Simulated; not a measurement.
# BiBa2Sb2, r2SCAN with spin-orbit coupling: a self-consistent calculation at fixed positions

Program: an electronic-structure code (development build), plane waves with its own PAW datasets. The cell is strained, with displaced atoms. It was generated, and needn't be a real material.

## Input

Lengths are in Å, energies in eV and positions fractional. Keys for the starting density, mixing and convergence are left out.

```yaml
crystal:
  lattice:
    - [-2.422245, 3.80254, 4.913841]
    - [4.932119, -0.070741, 0.097443]
    - [2.309006, 3.836902, -4.995459]
  atoms:
    - { symbol: Bi, position: [0.97731, 0.980672, 0.981274] }
    - { symbol: Ba, position: [0.740548, 0.275465, 0.251134] }
    - { symbol: Ba, position: [0.31937, 0.735878, 0.722537] }
    - { symbol: Sb, position: [0.66659, 0.534317, 0.679204] }
    - { symbol: Sb, position: [0.282972, 0.446779, 0.241285] }
kpoints:
  mp_grid: { grid: [3, 4, 3], shift: [0.5, 0.0, 0.5] }
magnetization:
  noncollinear: true
  spin_orbit: true
scf:
  occupations: { method: gaussian, width: 0.0151 }
hamiltonian:
  pseudopotentials: { kind: paw_fr }
  xc: r2scan
basis:
  ecutwfc: 500
```

## Result

- Free energy: -37260.1493 eV per cell, -7452.0299 eV per atom (its zero depends on the PAW datasets)
- Energy extrapolated to zero smearing: -37260.1491 eV per cell
- Valence electrons: 65
- k-points at the start of the run: 19
- Spin: spinor wavefunctions, with every site's spin moment under 0.01 μB

Electrons near each atom are the smooth valence density's integral over a sphere (radii in Å: Bi 1.40, Ba 1.40, Sb 1.40). The spheres may overlap, only waves up to 11 Å⁻¹ are summed, and the values aren't ionic charges.

| Atom | Electrons |
|---|---|
| Bi 1 | 12.89 |
| Ba 2 | 7.37 |
| Ba 3 | 7.40 |
| Sb 4 | 13.18 |
| Sb 5 | 13.13 |

Long-wave Fourier components of the smooth valence density, as its integral over the cell times exp(-iG·r), in electrons:

| h k l | d, Å | Re | Im |
|---|---|---|---|
| 0 0 1 | 6.129 | 6.37 | 0.15 |
| 1 0 0 | 6.010 | -0.24 | 1.00 |
| 1 0 -1 | 5.000 | 23.9 | 1.34 |
| 0 1 0 | 4.491 | -12.9 | 0.08 |
| 1 -1 -1 | 4.353 | -4.76 | 0.89 |
| 1 -1 0 | 4.195 | 14.0 | 3.09 |
| 0 1 1 | 4.088 | -1.89 | 1.46 |
| 1 0 1 | 3.818 | 2.59 | -5.70 |
| 0 1 -1 | 3.287 | 25.0 | -2.54 |
| 1 1 0 | 3.199 | 17.2 | 0.87 |
| 2 -1 -1 | 3.145 | 26.7 | -1.77 |
| 1 -1 -2 | 3.131 | 9.82 | -1.92 |
| 1 0 -2 | 3.078 | 10.3 | -1.64 |
| 0 0 2 | 3.065 | -13.8 | -7.34 |

This state isn't known to be the ground state.
